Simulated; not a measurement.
# F6NaBiCs2, PBE: a self-consistent calculation at fixed positions

Program: an electronic-structure code (development build), plane waves with its own PAW datasets. The cell is strained, with displaced atoms. It was generated, and needn't be a real material.

## Input

Lengths are in Å, energies in eV and positions fractional. Keys for the starting density, mixing and convergence are left out.

```yaml
crystal:
  lattice:
    - [-0.035235, 4.575064, 4.543381]
    - [4.541731, 0.023416, 4.48473]
    - [4.500322, 4.475005, 0.064824]
  atoms:
    - { symbol: F, position: [0.740186, 0.23994, 0.242934] }
    - { symbol: F, position: [0.253064, 0.745445, 0.261722] }
    - { symbol: F, position: [0.218676, 0.751941, 0.755859] }
    - { symbol: F, position: [0.759165, 0.252062, 0.754239] }
    - { symbol: F, position: [0.249785, 0.216797, 0.745267] }
    - { symbol: F, position: [0.77083, 0.776211, 0.215066] }
    - { symbol: Na, position: [0.495141, 0.486123, 0.516683] }
    - { symbol: Bi, position: [0.005749, 0.01102, 0.980279] }
    - { symbol: Cs, position: [0.235234, 0.252969, 0.273404] }
    - { symbol: Cs, position: [0.741123, 0.744623, 0.745657] }
kpoints:
  mp_grid: { grid: [4, 4, 4], shift: [0.0, 0.0, 0.5] }
magnetization:
  spin_polarized: false
scf:
  occupations: { method: cold, width: 0.0273 }
  lower_state_search: "off"
hamiltonian:
  pseudopotentials: { kind: paw }
  xc: pbe
basis:
  ecutwfc: 420
```

## Result

- Free energy: -30083.5309 eV per cell, -3008.3531 eV per atom (its zero depends on the PAW datasets)
- Energy extrapolated to zero smearing: -30083.5309 eV per cell
- Valence electrons: 84
- k-points at the start of the run: 32
- Spin: not polarised

Electrons near each atom are the smooth valence density's integral over a sphere (radii in Å: F 0.96, Na 1.40, Bi 1.40, Cs 1.40). The spheres may overlap, only waves up to 11 Å⁻¹ are summed, and the values aren't ionic charges.

| Atom | Electrons |
|---|---|
| F 1 | 6.70 |
| F 2 | 6.69 |
| F 3 | 6.71 |
| F 4 | 6.73 |
| F 5 | 6.77 |
| F 6 | 6.73 |
| Na 7 | 8.39 |
| Bi 8 | 12.94 |
| Cs 9 | 6.71 |
| Cs 10 | 6.71 |

Long-wave Fourier components of the smooth valence density, as its integral over the cell times exp(-iG·r), in electrons:

| h k l | d, Å | Re | Im |
|---|---|---|---|
| 1 0 0 | 5.283 | 5.91 | -0.62 |
| 1 1 1 | 5.229 | 7.20 | 0.25 |
| 0 1 0 | 5.192 | 5.98 | -1.31 |
| 0 0 1 | 5.129 | 3.96 | 2.33 |
| 0 1 1 | 4.538 | 20.4 | 1.95 |
| 1 0 1 | 4.512 | 20.3 | 3.83 |
| 1 1 0 | 4.480 | 20.7 | 1.03 |
| 1 -1 0 | 3.227 | 10.6 | -1.30 |
| 2 1 1 | 3.224 | 10.5 | 5.24 |
| 1 2 1 | 3.191 | 11.3 | -3.59 |
| 1 0 -1 | 3.186 | 10.7 | 1.33 |
| 1 1 2 | 3.173 | 10.2 | 2.27 |
| 0 1 -1 | 3.136 | 10.4 | 0.89 |
| 2 0 1 | 2.753 | 2.22 | 0.93 |

This state isn't known to be the ground state.
